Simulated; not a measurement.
# Ge3Au3Mn3, r2SCAN: a self-consistent calculation at fixed positions

Program: an electronic-structure code (development build), plane waves with its own PAW datasets. The cell is a known structure type with other elements put in, at an estimated volume. It was generated, and needn't be a real material.

## Input

Lengths are in Å, energies in eV and positions fractional. Keys for the starting density, mixing and convergence are left out.

```yaml
crystal:
  lattice:
    - [3.45941, 5.991871, 0.0]
    - [-3.45941, 5.991871, 0.0]
    - [0.0, 0.0, 3.727763]
  atoms:
    - { symbol: Ge, position: [0.3333, 0.3334, 0.0] }
    - { symbol: Ge, position: [0.6667, 0.6666, 0.0] }
    - { symbol: Ge, position: [0.0, 0.0, 0.5] }
    - { symbol: Au, position: [0.2589, 0.7411, 0.0] }
    - { symbol: Au, position: [0.7411, 0.0, 0.0] }
    - { symbol: Au, position: [0.0, 0.2589, 0.0] }
    - { symbol: Mn, position: [0.5914, 0.4086, 0.5] }
    - { symbol: Mn, position: [0.4086, 0.0, 0.5] }
    - { symbol: Mn, position: [0.0, 0.5914, 0.5] }
kpoints:
  mp_grid: { grid: [3, 3, 5], shift: [0.0, 0.0, 0.5] }
magnetization:
  spin_polarized: false
scf:
  occupations: { method: fermi_dirac, width: 0.1071 }
  lower_state_search: "off"
hamiltonian:
  pseudopotentials: { kind: paw }
  xc: r2scan
basis:
  ecutwfc: 500
```

## Result

- Free energy: -64103.7904 eV per cell, -7122.6434 eV per atom (its zero depends on the PAW datasets)
- Energy extrapolated to zero smearing: -64103.5055 eV per cell
- Valence electrons: 144
- k-points at the start of the run: 12
- Spin: not polarised

Electrons near each atom are the smooth valence density's integral over a sphere (radii in Å: Ge 1.40, Au 1.40, Mn 1.40). The spheres may overlap, only waves up to 11 Å⁻¹ are summed, and the values aren't ionic charges.

| Atom | Electrons |
|---|---|
| Ge 1 | 12.98 |
| Ge 2 | 12.98 |
| Ge 3 | 13.21 |
| Au 4 | 18.00 |
| Au 5 | 18.00 |
| Au 6 | 18.00 |
| Mn 7 | 14.03 |
| Mn 8 | 14.02 |
| Mn 9 | 14.03 |

Long-wave Fourier components of the smooth valence density, as its integral over the cell times exp(-iG·r), in electrons:

| h k l | d, Å | Re | Im |
|---|---|---|---|
| 0 1 0 | 5.992 | 5.59 | 0.00 |
| 1 0 0 | 5.992 | 5.61 | 0.00 |
| 1 1 0 | 5.992 | 5.61 | 0.00 |
| 0 0 1 | 3.728 | 17.0 | 0.00 |
| 1 -1 0 | 3.459 | 2.42 | 5.16 |
| 1 2 0 | 3.459 | 2.42 | 5.16 |
| 2 1 0 | 3.459 | 2.42 | -5.15 |
| 0 1 1 | 3.165 | -1.73 | 0.00 |
| 0 1 -1 | 3.165 | -1.73 | 0.00 |
| 1 0 1 | 3.165 | -1.72 | 0.00 |
| 1 0 -1 | 3.165 | -1.72 | 0.00 |
| 1 1 1 | 3.165 | -1.72 | 0.00 |
| 1 1 -1 | 3.165 | -1.72 | 0.00 |
| 0 2 0 | 2.996 | 7.30 | 0.00 |

This state isn't known to be the ground state.
